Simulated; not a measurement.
# As2Cs2H4O8, r2SCAN: a self-consistent calculation at fixed positions

Program: an electronic-structure code (development build), plane waves with its own PAW datasets. The cell is a known structure type with other elements put in, at an estimated volume, with no exact symmetry. It was generated, and needn't be a real material.

## Input

Lengths are in Å, energies in eV and positions fractional. Keys for the starting density, mixing and convergence are left out.

```yaml
crystal:
  lattice:
    - [0.02870285, 5.47658222, 3.80174071]
    - [-0.03034131, -5.53204533, 3.87998779]
    - [5.57878417, 0.05835172, -3.84206338]
  atoms:
    - { symbol: As, position: [0.016936, 0.016062, 0.024136] }
    - { symbol: As, position: [0.737572, 0.251274, 0.497831] }
    - { symbol: Cs, position: [0.489518, 0.494824, 0.016948] }
    - { symbol: Cs, position: [0.236837, 0.737026, 0.476227] }
    - { symbol: H, position: [0.002943, 0.649292, 0.917188] }
    - { symbol: H, position: [0.724131, 0.10129, 0.101371] }
    - { symbol: H, position: [0.850526, 0.975912, 0.591419] }
    - { symbol: H, position: [0.394723, 0.264792, 0.428464] }
    - { symbol: O, position: [0.221864, 0.264329, 0.227816] }
    - { symbol: O, position: [0.042555, 0.971251, 0.767637] }
    - { symbol: O, position: [0.734475, 0.292287, 0.271129] }
    - { symbol: O, position: [0.039877, 0.460591, 0.74348] }
    - { symbol: O, position: [0.034608, 0.777997, 0.051427] }
    - { symbol: O, position: [0.738274, 0.952472, 0.936532] }
    - { symbol: O, position: [0.708113, 0.977556, 0.42782] }
    - { symbol: O, position: [0.529729, 0.261099, 0.567095] }
kpoints:
  mp_grid: { grid: [4, 4, 3], shift: [0.5, 0.0, 0.0] }
magnetization:
  spin_polarized: false
scf:
  occupations: { method: fermi_dirac }
  lower_state_search: "off"
hamiltonian:
  pseudopotentials: { kind: paw }
  xc: r2scan
basis:
  ecutwfc: 500
```

## Result

- Free energy: -25713.1943 eV per cell, -1607.0746 eV per atom (its zero depends on the PAW datasets)
- Energy extrapolated to zero smearing: -25713.1943 eV per cell
- Valence electrons: 100
- k-points at the start of the run: 24
- Spin: not polarised

Electrons near each atom are the smooth valence density's integral over a sphere (radii in Å: As 1.40, Cs 1.40, H 0.66, O 0.95). The spheres may overlap, only waves up to 11 Å⁻¹ are summed, and the values aren't ionic charges.

| Atom | Electrons |
|---|---|
| As 1 | 17.77 |
| As 2 | 17.10 |
| Cs 3 | 6.72 |
| Cs 4 | 6.71 |
| H 5 | 1.20 |
| H 6 | 0.62 |
| H 7 | 0.64 |
| H 8 | 0.81 |
| O 9 | 6.06 |
| O 10 | 5.77 |
| O 11 | 5.86 |
| O 12 | 5.70 |
| O 13 | 6.04 |
| O 14 | 5.92 |
| O 15 | 5.88 |
| O 16 | 6.00 |

Long-wave Fourier components of the smooth valence density, as its integral over the cell times exp(-iG·r), in electrons:

| h k l | d, Å | Re | Im |
|---|---|---|---|
| 0 0 1 | 5.578 | 0.65 | -3.23 |
| 0 1 -1 | 5.529 | 15.8 | 17.1 |
| 1 -1 0 | 5.504 | 0.04 | -1.38 |
| 0 1 0 | 5.498 | 16.2 | -17.4 |
| 1 0 0 | 5.471 | 16.0 | 13.5 |
| 1 0 -1 | 5.444 | 17.8 | -17.8 |
| 1 -1 1 | 3.939 | 34.3 | 0.12 |
| 1 -1 -1 | 3.897 | 33.9 | 1.50 |
| 1 1 -1 | 3.841 | 1.22 | -0.31 |
| 0 1 -2 | 3.217 | 18.1 | -1.21 |
| 1 0 1 | 3.205 | 18.8 | -5.19 |
| 1 -2 1 | 3.199 | 4.51 | 17.2 |
| 0 1 1 | 3.199 | 2.30 | 15.5 |
| 1 0 -2 | 3.188 | 3.86 | 16.5 |

This state isn't known to be the ground state.
